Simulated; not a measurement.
# Ti2HgS4, r2SCAN: a self-consistent calculation at fixed positions

Program: an electronic-structure code (development build), plane waves with its own PAW datasets. The cell is a known structure type with other elements put in, at an estimated volume. It was generated, and needn't be a real material.

## Input

Lengths are in Å, energies in eV and positions fractional. Keys for the starting density, mixing and convergence are left out.

```yaml
crystal:
  lattice:
    - [0.0, 5.57781205, 0.0]
    - [5.57781205, 0.0, 0.0]
    - [2.78890552, 2.78890552, -5.21395299]
  atoms:
    - { symbol: Ti, position: [0.5, 0.5, 0.0], spin: 1.0 }
    - { symbol: Hg, position: [0.0, 0.0, 0.0], spin: 0.0 }
    - { symbol: Ti, position: [0.75, 0.25, 0.5], spin: -1.0 }
    - { symbol: S, position: [0.397, 0.417, 0.726], spin: 0.0 }
    - { symbol: S, position: [0.583, 0.123, 0.274], spin: 0.0 }
    - { symbol: S, position: [0.877, 0.857, 0.726], spin: 0.0 }
    - { symbol: S, position: [0.143, 0.603, 0.274], spin: 0.0 }
kpoints:
  mp_grid: { grid: [4, 4, 4], shift: [0.0, 0.0, 0.5] }
magnetization:
  spin_polarized: true
scf:
  occupations: { method: fermi_dirac }
hamiltonian:
  pseudopotentials: { kind: paw }
  xc: r2scan
total_charge: -1
basis:
  ecutwfc: 500
```

## Result

- Free energy: -22458.4269 eV per cell, -3208.3467 eV per atom (its zero depends on the PAW datasets)
- Energy extrapolated to zero smearing: -22458.3569 eV per cell
- Valence electrons: 69
- k-points at the start of the run: 12
- Spin: collinear
- Total spin moment of the cell: about -2.8 μB

Electrons near each atom are the smooth valence density's integral over a sphere (radii in Å: Ti 1.40, Hg 1.40, S 1.32). The spheres may overlap, only waves up to 11 Å⁻¹ are summed, and the values aren't ionic charges. The spin moments are the program's own, from other spheres that don't overlap.

| Atom | Electrons | Spin moment, μB |
|---|---|---|
| Ti 1 | 11.24 | -0.83 |
| Hg 2 | 18.68 | -0.05 |
| Ti 3 | 11.09 | -1.10 |
| S 4 | 5.51 | 0.02 |
| S 5 | 5.51 | 0.02 |
| S 6 | 5.51 | 0.02 |
| S 7 | 5.51 | 0.02 |

Long-wave Fourier components of the smooth valence density, as its integral over the cell times exp(-iG·r), in electrons:

| h k l | d, Å | Re | Im |
|---|---|---|---|
| 0 0 1 | 5.214 | 14.0 | 0.00 |
| 0 1 0 | 4.918 | 5.38 | -8.75 |
| 0 1 1 | 4.918 | 5.38 | 8.75 |
| 1 0 0 | 4.918 | 5.38 | 8.75 |
| 1 0 1 | 4.918 | 5.38 | -8.75 |
| 1 1 1 | 3.944 | 15.1 | 0.00 |
| 1 -1 0 | 3.944 | 15.1 | 0.00 |
| 1 1 0 | 3.146 | 28.1 | 11.3 |
| 1 1 2 | 3.146 | 28.1 | -11.3 |
| 1 -1 1 | 3.146 | 28.1 | 11.3 |
| 1 -1 -1 | 3.146 | 28.1 | -11.3 |
| 0 1 2 | 2.950 | 6.28 | -7.54 |
| 1 0 2 | 2.950 | 6.28 | 7.54 |
| 1 0 -1 | 2.950 | 6.28 | -7.54 |

This state isn't known to be the ground state.
